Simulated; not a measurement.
# Sn2SbTl, a composed functional: a self-consistent calculation at fixed positions

Program: an electronic-structure code (development build), plane waves with its own PAW datasets. The cell is a known structure type with other elements put in, at an estimated volume. It was generated, and needn't be a real material.

## Input

Lengths are in Å, energies in eV and positions fractional. Keys for the starting density, mixing and convergence are left out.

```yaml
crystal:
  lattice:
    - [2.121334, 3.674255, 0.0]
    - [-2.121334, 3.674255, 0.0]
    - [0.0, -2.4495, 7.447602]
  atoms:
    - { symbol: Sn, position: [0.243, 0.243, 0.729] }
    - { symbol: Sn, position: [0.757, 0.757, 0.271] }
    - { symbol: Sb, position: [0.5, 0.5, 0.5] }
    - { symbol: Tl, position: [0.0, 0.0, 0.0] }
kpoints:
  mp_grid: { grid: [5, 5, 3], shift: [0.0, 0.0, 0.5] }
magnetization:
  spin_polarized: false
scf:
  occupations: { method: fermi_dirac }
  lower_state_search: "off"
hamiltonian:
  pseudopotentials: { kind: paw }
  xc: { exchange: r2scan, correlation: pbe }
basis:
  ecutwfc: 500
```

## Result

- Free energy: -30031.4400 eV per cell, -7507.8600 eV per atom (its zero depends on the PAW datasets)
- Energy extrapolated to zero smearing: -30031.4046 eV per cell
- Valence electrons: 56
- k-points at the start of the run: 24
- Spin: not polarised

Electrons near each atom are the smooth valence density's integral over a sphere (radii in Å: Sn 1.40, Sb 1.40, Tl 1.40). The spheres may overlap, only waves up to 11 Å⁻¹ are summed, and the values aren't ionic charges.

| Atom | Electrons |
|---|---|
| Sn 1 | 12.15 |
| Sn 2 | 12.15 |
| Sb 3 | 13.15 |
| Tl 4 | 11.26 |

Long-wave Fourier components of the smooth valence density, as its integral over the cell times exp(-iG·r), in electrons:

| h k l | d, Å | Re | Im |
|---|---|---|---|
| 0 0 1 | 7.448 | -5.28 | 0.00 |
| 0 0 2 | 3.724 | 0.39 | 0.00 |
| 0 1 0 | 3.626 | -1.15 | 0.00 |
| 1 0 0 | 3.626 | -1.15 | 0.00 |
| 1 1 -1 | 3.626 | -1.15 | 0.00 |
| 0 1 -1 | 3.490 | -0.26 | 0.00 |
| 1 0 -1 | 3.490 | -0.26 | 0.00 |
| 1 1 0 | 3.490 | -0.26 | 0.00 |
| 0 1 1 | 3.070 | 32.4 | 0.00 |
| 1 0 1 | 3.070 | 32.4 | 0.00 |
| 1 1 -2 | 3.070 | 32.4 | 0.00 |
| 1 1 1 | 2.838 | 1.38 | 0.00 |
| 0 1 -2 | 2.838 | 1.38 | 0.00 |
| 1 0 -2 | 2.838 | 1.38 | 0.00 |

This state isn't known to be the ground state.
